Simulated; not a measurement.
# Li2Pr2, r2SCAN +U: a self-consistent calculation at fixed positions

Program: an electronic-structure code (development build), plane waves with its own PAW datasets. The cell is a known structure type with other elements put in, at an estimated volume. It was generated, and needn't be a real material.

## Input

Lengths are in Å, energies in eV and positions fractional. Keys for the starting density, mixing and convergence are left out.

```yaml
crystal:
  lattice:
    - [1.63234236, 2.82729739, 4.87302]
    - [-1.63234236, 2.82729739, 0.0]
    - [1.63234236, 2.82729739, -4.87302]
  atoms:
    - { symbol: Li, position: [0.0, 0.0, 0.0] }
    - { symbol: Li, position: [0.5, 0.0, 0.5] }
    - { symbol: Pr, position: [0.41665, 0.3334, 0.91665], spin: 2.0 }
    - { symbol: Pr, position: [0.91665, 0.3334, 0.41665], spin: 2.0 }
kpoints:
  mp_grid: { grid: [4, 6, 4], shift: [0.0, 0.0, 0.0] }
magnetization:
  spin_polarized: true
scf:
  occupations: { method: fermi_dirac, width: 0.0112 }
hamiltonian:
  pseudopotentials: { kind: paw }
  xc: r2scan
  hubbard: { projectors: atomic, sites: [{ species: Pr, l: f, u_eff: 3.23 }] }
basis:
  ecutwfc: 500
```

## Result

- Free energy: -14305.5318 eV per cell, -3576.3830 eV per atom (its zero depends on the PAW datasets)
- Energy extrapolated to zero smearing: -14305.5314 eV per cell
- Valence electrons: 32
- k-points at the start of the run: 52 (the crystal's symmetry wasn't imposed)
- Spin: collinear
- Total spin moment of the cell: about 5.0 μB

Electrons near each atom are the smooth valence density's integral over a sphere (radii in Å: Li 1.40, Pr 1.40). The spheres may overlap, only waves up to 11 Å⁻¹ are summed, and the values aren't ionic charges. The spin moments are the program's own, from other spheres that don't overlap.

| Atom | Electrons | Spin moment, μB |
|---|---|---|
| Li 1 | 2.74 | 0.06 |
| Li 2 | 2.74 | 0.06 |
| Pr 3 | 10.64 | 2.19 |
| Pr 4 | 10.64 | 2.19 |

Long-wave Fourier components of the smooth valence density, as its integral over the cell times exp(-iG·r), in electrons:

| h k l | d, Å | Re | Im |
|---|---|---|---|
| 1 0 -1 | 4.873 | -13.5 | 0.00 |
| 1 0 1 | 2.827 | -1.46 | -8.64 |
| 0 1 0 | 2.827 | -1.46 | -8.64 |
| 1 1 1 | 2.827 | -1.45 | 8.63 |
| 0 0 2 | 2.446 | 7.10 | 6.87 |
| 1 1 -1 | 2.446 | 7.10 | 6.85 |
| 1 -1 -1 | 2.446 | 7.10 | -6.85 |
| 2 0 0 | 2.446 | 7.10 | 6.87 |
| 0 1 2 | 2.446 | 7.10 | -6.87 |
| 2 1 0 | 2.446 | 7.10 | -6.87 |
| 2 0 -2 | 2.437 | 11.3 | 0.00 |
| 1 0 -3 | 1.846 | 1.03 | 3.16 |
| 2 1 -2 | 1.846 | 1.04 | -3.15 |
| 2 -1 -2 | 1.846 | 1.04 | 3.15 |

This state isn't known to be the ground state. An open f shell has many self-consistent states, and a run often ends in a higher one.
